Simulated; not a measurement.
# Cd2Sb4S6Br4, a composed functional: a self-consistent calculation at fixed positions

Program: an electronic-structure code (development build), plane waves with its own PAW datasets. The cell is a known structure type with other elements put in, at an estimated volume. It was generated, and needn't be a real material.

## Input

Lengths are in Å, energies in eV and positions fractional. Keys for the starting density, mixing and convergence are left out.

```yaml
crystal:
  lattice:
    - [0.0, 3.8861, 0.0]
    - [10.134169, -1.94305, 0.0]
    - [-4.448889, 1.94305, -10.256514]
  atoms:
    - { symbol: Cd, position: [0.3494, 0.15202, 0.45322] }
    - { symbol: Cd, position: [0.6506, 0.84798, 0.54678] }
    - { symbol: Sb, position: [0.04515, 0.3076, 0.2173] }
    - { symbol: Sb, position: [0.95485, 0.6924, 0.7827] }
    - { symbol: Sb, position: [0.70357, 0.31698, 0.90984] }
    - { symbol: Sb, position: [0.29643, 0.68302, 0.09016] }
    - { symbol: S, position: [0.32098, 0.50351, 0.86155] }
    - { symbol: S, position: [0.67902, 0.49649, 0.13845] }
    - { symbol: S, position: [0.09883, 0.1723, 0.97464] }
    - { symbol: S, position: [0.90117, 0.8277, 0.02536] }
    - { symbol: S, position: [0.45991, 0.13546, 0.21564] }
    - { symbol: S, position: [0.54009, 0.86454, 0.78436] }
    - { symbol: Br, position: [0.21239, 0.07395, 0.64917] }
    - { symbol: Br, position: [0.78761, 0.92605, 0.35083] }
    - { symbol: Br, position: [0.89597, 0.3383, 0.54636] }
    - { symbol: Br, position: [0.10403, 0.6617, 0.45364] }
kpoints:
  mp_grid: { grid: [5, 2, 2], shift: [0.5, 0.0, 0.0] }
magnetization:
  spin_polarized: false
scf:
  occupations: { method: fermi_dirac }
  lower_state_search: "off"
hamiltonian:
  pseudopotentials: { kind: paw }
  xc: { exchange: { b88: 0.14, rpw86: 0.86 }, correlation: vwn5 }
basis:
  ecutwfc: 420
```

## Result

- Free energy: -60078.9200 eV per cell, -3754.9325 eV per atom (its zero depends on the PAW datasets)
- Energy extrapolated to zero smearing: -60078.9200 eV per cell
- Valence electrons: 164
- k-points at the start of the run: 12
- Spin: not polarised

Electrons near each atom are the smooth valence density's integral over a sphere (radii in Å: Cd 1.40, Sb 1.40, S 1.32, Br 1.40). The spheres may overlap, only waves up to 11 Å⁻¹ are summed, and the values aren't ionic charges.

| Atom | Electrons |
|---|---|
| Cd 1 | 18.75 |
| Cd 2 | 18.75 |
| Sb 3 | 12.94 |
| Sb 4 | 12.94 |
| Sb 5 | 12.93 |
| Sb 6 | 12.93 |
| S 7 | 5.36 |
| S 8 | 5.36 |
| S 9 | 5.32 |
| S 10 | 5.32 |
| S 11 | 5.32 |
| S 12 | 5.32 |
| Br 13 | 6.18 |
| Br 14 | 6.18 |
| Br 15 | 6.17 |
| Br 16 | 6.17 |

Long-wave Fourier components of the smooth valence density, as the integral over the cell of the density times exp(-iG·r), in electrons:

| h k l | d, Å | Re | Im |
|---|---|---|---|
| 0 0 1 | 10.257 | -6.60 | 0.00 |
| 0 1 0 | 9.297 | 6.82 | 0.00 |
| 0 1 -1 | 8.864 | -13.4 | 0.00 |
| 0 1 1 | 5.830 | -48.7 | 0.00 |
| 0 1 -2 | 5.513 | -3.65 | 0.00 |
| 0 0 2 | 5.128 | 21.0 | 0.00 |
| 0 2 -1 | 5.058 | 1.88 | 0.00 |
| 0 2 0 | 4.649 | -39.3 | 0.00 |
| 0 2 -2 | 4.432 | -14.2 | 0.00 |
| 0 1 2 | 3.884 | 28.0 | 0.00 |
| 1 0 0 | 3.796 | 0.12 | 0.00 |
| 1 -1 1 | 3.796 | 0.12 | 0.00 |
| 0 1 -3 | 3.725 | -18.5 | 0.00 |
| 0 2 1 | 3.715 | -9.59 | 0.00 |

This state isn't known to be the ground state.
